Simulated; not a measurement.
# O2Cu2Sr, Hartree-Fock: a self-consistent calculation at fixed positions

Program: an electronic-structure code (development build), plane waves with its own PAW datasets. The cell is a known structure type with other elements put in, then strained and with its atoms displaced. It was generated, and needn't be a real material.

## Input

Lengths are in Å, energies in eV and positions fractional. Keys for the starting density, mixing and convergence are left out.

```yaml
crystal:
  lattice:
    - [0.0135, 3.672076, -0.017908]
    - [3.765561, 0.0135, 0.109217]
    - [1.756384, 1.86462, -4.718311]
  atoms:
    - { symbol: O, position: [0.365746, 0.402085, 0.211204] }
    - { symbol: O, position: [0.633126, 0.623924, 0.775897] }
    - { symbol: Cu, position: [0.795174, 0.333042, 0.4779] }
    - { symbol: Cu, position: [0.202932, 0.748967, 0.50107] }
    - { symbol: Sr, position: [0.033984, 0.023639, 0.985779] }
kpoints:
  mp_grid: { grid: [3, 3, 2], shift: [0, 0, 0] }
magnetization:
  spin_polarized: false
scf:
  occupations: { method: fermi_dirac, width: 0.0397 }
hamiltonian:
  pseudopotentials: { kind: paw }
  xc: hf
basis:
  ecutwfc: 420
```

## Result

The hybrid ran on the mesh above. Its free energy and density were then corrected to a 5×5×4 mesh, by adding the change that a PBE run showed between the two meshes.

- Free energy: -17789.7501 eV per cell, -3557.9500 eV per atom (its zero depends on the PAW datasets)
- Valence electrons: 60
- k-points at the start of the run: 10
- Spin: not polarised

Electrons near each atom are the smooth valence density's integral over a sphere (radii in Å: O 0.95, Cu 1.40, Sr 1.40). The spheres may overlap, only waves up to 11 Å⁻¹ are summed, and the values aren't ionic charges.

| Atom | Electrons |
|---|---|
| O 1 | 5.69 |
| O 2 | 5.71 |
| Cu 3 | 18.76 |
| Cu 4 | 18.70 |
| Sr 5 | 7.95 |

Long-wave Fourier components of the smooth valence density, as the integral over the cell of the density times exp(-iG·r), in electrons:

| h k l | d, Å | Re | Im |
|---|---|---|---|
| 0 0 1 | 4.758 | -24.7 | -1.53 |
| 0 1 0 | 3.568 | -10.3 | 1.92 |
| 1 0 1 | 3.437 | -10.1 | -1.53 |
| 0 1 1 | 3.432 | 3.22 | -1.12 |
| 1 0 0 | 3.414 | 7.38 | -1.10 |
| 1 1 1 | 2.638 | -12.2 | 3.19 |
| 1 -1 0 | 2.617 | -14.7 | -6.78 |
| 0 1 -1 | 2.496 | 15.8 | -4.18 |
| 1 0 2 | 2.412 | 9.66 | 0.62 |
| 1 0 -1 | 2.389 | -1.60 | -0.59 |
| 0 0 2 | 2.379 | 22.2 | 3.46 |
| 0 1 2 | 2.359 | 3.59 | 0.47 |
| 1 -1 1 | 2.340 | 30.3 | 8.81 |
| 1 1 0 | 2.340 | 24.7 | -6.67 |

This state isn't known to be the ground state.
